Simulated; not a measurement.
# Nb2O10Ge2, r2SCAN: a self-consistent calculation at fixed positions

Program: an electronic-structure code (development build), plane waves with its own PAW datasets. The cell is a known structure type with other elements put in, at an estimated volume. It was generated, and needn't be a real material.

## Input

Lengths are in Å, energies in eV and positions fractional. Keys for the starting density, mixing and convergence are left out.

```yaml
crystal:
  lattice:
    - [6.32195592, 0.0, 0.0]
    - [0.0, 6.32195592, 0.0]
    - [0.0, 0.0, 4.07218119]
  atoms:
    - { symbol: Nb, position: [0.25, 0.25, 0.7819] }
    - { symbol: Nb, position: [0.75, 0.75, 0.2181] }
    - { symbol: O, position: [0.25, 0.25, 0.2036] }
    - { symbol: O, position: [0.75, 0.75, 0.7964] }
    - { symbol: Ge, position: [0.25, 0.75, 0.5] }
    - { symbol: Ge, position: [0.75, 0.25, 0.5] }
    - { symbol: O, position: [0.75, 0.4446, 0.2877] }
    - { symbol: O, position: [0.0554, 0.75, 0.2877] }
    - { symbol: O, position: [0.75, 0.0554, 0.2877] }
    - { symbol: O, position: [0.4446, 0.75, 0.2877] }
    - { symbol: O, position: [0.25, 0.5554, 0.7123] }
    - { symbol: O, position: [0.5554, 0.25, 0.7123] }
    - { symbol: O, position: [0.25, 0.9446, 0.7123] }
    - { symbol: O, position: [0.9446, 0.25, 0.7123] }
kpoints:
  mp_grid: { grid: [3, 3, 5], shift: [0.5, 0.5, 0.0] }
magnetization:
  spin_polarized: false
scf:
  occupations: { method: fermi_dirac }
  lower_state_search: "off"
hamiltonian:
  pseudopotentials: { kind: paw }
  xc: r2scan
basis:
  ecutwfc: 500
```

## Result

- Free energy: -23409.0842 eV per cell, -1672.0774 eV per atom (its zero depends on the PAW datasets)
- Energy extrapolated to zero smearing: -23408.9403 eV per cell
- Valence electrons: 114
- k-points at the start of the run: 9
- Spin: not polarised

Electrons near each atom are the smooth valence density's integral over a sphere (radii in Å: Nb 1.40, O 0.95, Ge 1.40). The spheres may overlap, only waves up to 11 Å⁻¹ are summed, and the values aren't ionic charges.

| Atom | Electrons |
|---|---|
| Nb 1 | 12.52 |
| Nb 2 | 12.52 |
| O 3 | 5.82 |
| O 4 | 5.82 |
| Ge 5 | 19.33 |
| Ge 6 | 19.33 |
| O 7 | 6.07 |
| O 8 | 6.07 |
| O 9 | 6.07 |
| O 10 | 6.07 |
| O 11 | 6.07 |
| O 12 | 6.07 |
| O 13 | 6.07 |
| O 14 | 6.07 |

Long-wave Fourier components of the smooth valence density, as its integral over the cell times exp(-iG·r), in electrons:

| h k l | d, Å | Re | Im |
|---|---|---|---|
| 1 1 0 | 4.470 | 8.35 | 0.00 |
| 1 -1 0 | 4.470 | -8.35 | 0.00 |
| 0 0 1 | 4.072 | -25.0 | 0.00 |
| 0 1 1 | 3.423 | 17.9 | 0.00 |
| 0 1 -1 | 3.423 | -17.9 | 0.00 |
| 1 0 1 | 3.423 | 17.9 | 0.00 |
| 1 0 -1 | 3.423 | -17.9 | 0.00 |
| 0 2 0 | 3.161 | -46.9 | 0.00 |
| 2 0 0 | 3.161 | -46.9 | 0.00 |
| 1 1 1 | 3.010 | -27.2 | 0.00 |
| 1 1 -1 | 3.010 | -27.2 | 0.00 |
| 1 -1 1 | 3.010 | 27.2 | 0.00 |
| 1 -1 -1 | 3.010 | 27.2 | 0.00 |
| 0 2 1 | 2.497 | 13.5 | 0.00 |

This state isn't known to be the ground state.
